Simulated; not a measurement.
# NdS2Cs, r2SCAN: a self-consistent calculation at fixed positions

Program: an electronic-structure code (development build), plane waves with its own PAW datasets. The cell is a known structure type with other elements put in, then strained and with its atoms displaced. It was generated, and needn't be a real material.

## Input

Lengths are in Å, energies in eV and positions fractional. Keys for the starting density, mixing and convergence are left out.

```yaml
crystal:
  lattice:
    - [2.243562, 3.81024, 0.042928]
    - [-2.028162, 3.685878, 0.023998]
    - [-2.065517, 1.257477, 7.725703]
  atoms:
    - { symbol: Nd, position: [0.488474, 0.000738, 0.542346] }
    - { symbol: S, position: [0.187202, 0.55289, 0.700631] }
    - { symbol: S, position: [0.756655, 0.420205, 0.310953] }
    - { symbol: Cs, position: [0.988058, 0.007589, 0.005217] }
kpoints:
  mp_grid: { grid: [5, 5, 3], shift: [0.0, 0.0, 0.0] }
magnetization:
  spin_polarized: false
scf:
  occupations: { method: fermi_dirac, width: 0.0222 }
  lower_state_search: standard
hamiltonian:
  pseudopotentials: { kind: paw }
  xc: r2scan
basis:
  ecutwfc: 500
```

## Result

- Free energy: -14847.4894 eV per cell, -3711.8724 eV per atom (its zero depends on the PAW datasets)
- Energy extrapolated to zero smearing: -14847.4796 eV per cell
- Valence electrons: 35
- k-points at the start of the run: 38
- Spin: not polarised

Electrons near each atom are the smooth valence density's integral over a sphere (radii in Å: Nd 1.40, S 1.32, Cs 1.40). The spheres may overlap, only waves up to 11 Å⁻¹ are summed, and the values aren't ionic charges.

| Atom | Electrons |
|---|---|
| Nd 1 | 11.44 |
| S 2 | 5.45 |
| S 3 | 5.27 |
| Cs 4 | 6.72 |

Long-wave Fourier components of the smooth valence density, as the integral over the cell of the density times exp(-iG·r), in electrons:

| h k l | d, Å | Re | Im |
|---|---|---|---|
| 0 0 1 | 7.723 | -8.02 | 2.98 |
| 0 0 2 | 3.861 | 5.87 | -4.16 |
| 1 0 0 | 3.762 | -2.26 | 0.00 |
| 1 1 0 | 3.685 | -2.43 | -0.02 |
| 1 0 -1 | 3.595 | 4.69 | 1.57 |
| 1 1 1 | 3.580 | 5.01 | -3.14 |
| 0 1 1 | 3.575 | -3.98 | 1.74 |
| 0 1 0 | 3.452 | 5.38 | -0.76 |
| 1 0 1 | 3.202 | 15.4 | -0.48 |
| 1 1 -1 | 3.119 | 14.4 | 3.89 |
| 0 1 2 | 3.071 | 14.3 | -3.70 |
| 1 1 2 | 2.937 | -0.42 | 3.24 |
| 1 0 -2 | 2.916 | -0.14 | -2.62 |
| 0 1 -1 | 2.849 | 0.05 | -1.20 |

This state isn't known to be the ground state. Spin polarisation was switched off, and a magnetic state may lie much lower.
